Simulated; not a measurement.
# Pt3BPr, PBE: a self-consistent calculation at fixed positions

Program: an electronic-structure code (development build), plane waves with its own PAW datasets. The cell is strained, with displaced atoms. It was generated, and needn't be a real material.

## Input

Lengths are in Å, energies in eV and positions fractional. Keys for the starting density, mixing and convergence are left out.

```yaml
crystal:
  lattice:
    - [4.140116, -0.046647, -0.01314]
    - [-0.046647, 3.989388, -0.053663]
    - [-0.016646, -0.067982, 5.151991]
  atoms:
    - { symbol: Pt, position: [0.963073, 0.54399, 0.488349] }
    - { symbol: Pt, position: [0.510134, 0.982999, 0.487556] }
    - { symbol: B, position: [0.525417, 0.511643, 0.687037] }
    - { symbol: Pr, position: [0.959098, 0.011857, 0.063697] }
    - { symbol: Pt, position: [0.47204, 0.521951, 0.059989] }
kpoints:
  mp_grid: { grid: [4, 5, 4], shift: [0.0, 0.0, 0.5] }
magnetization:
  spin_polarized: true
scf:
  occupations: { method: methfessel_paxton, width: 0.0396 }
hamiltonian:
  pseudopotentials: { kind: paw }
  xc: pbe
basis:
  ecutwfc: 420
```

## Result

- Free energy: -44662.7317 eV per cell, -8932.5463 eV per atom (its zero depends on the PAW datasets)
- Energy extrapolated to zero smearing: -44662.7318 eV per cell
- Valence electrons: 70
- k-points at the start of the run: 40
- Spin: collinear
- Total spin moment of the cell: about 2.0 μB

Electrons near each atom are the smooth valence density's integral over a sphere (radii in Å: Pt 1.40, B 1.15, Pr 1.40). The spheres may overlap, only waves up to 11 Å⁻¹ are summed, and the values aren't ionic charges. The spin moments are the program's own, from other spheres that don't overlap.

| Atom | Electrons | Spin moment, μB |
|---|---|---|
| Pt 1 | 17.11 | -0.01 |
| Pt 2 | 17.12 | -0.01 |
| B 3 | 3.20 | 0.00 |
| Pr 4 | 10.58 | 1.90 |
| Pt 5 | 17.30 | -0.02 |

Long-wave Fourier components of the smooth valence density, as its integral over the cell times exp(-iG·r), in electrons:

| h k l | d, Å | Re | Im |
|---|---|---|---|
| 0 0 1 | 5.151 | -8.15 | -9.37 |
| 1 0 0 | 4.139 | -7.89 | 4.02 |
| 0 1 0 | 3.987 | -6.92 | 6.49 |
| 1 0 -1 | 3.237 | -4.28 | -4.41 |
| 1 0 1 | 3.216 | -4.38 | -3.44 |
| 0 1 -1 | 3.195 | -5.49 | -3.59 |
| 0 1 1 | 3.113 | -4.22 | -2.94 |
| 1 -1 0 | 2.905 | -3.21 | 1.52 |
| 1 1 0 | 2.839 | -4.01 | 1.02 |
| 0 0 2 | 2.575 | 27.3 | -7.35 |
| 1 -1 1 | 2.547 | 29.7 | 4.28 |
| 1 -1 -1 | 2.515 | 26.4 | 9.19 |
| 1 1 -1 | 2.512 | 28.9 | 3.75 |
| 1 1 1 | 2.462 | 29.4 | -1.46 |

This state isn't known to be the ground state. An open f shell has many self-consistent states, and a run often ends in a higher one.
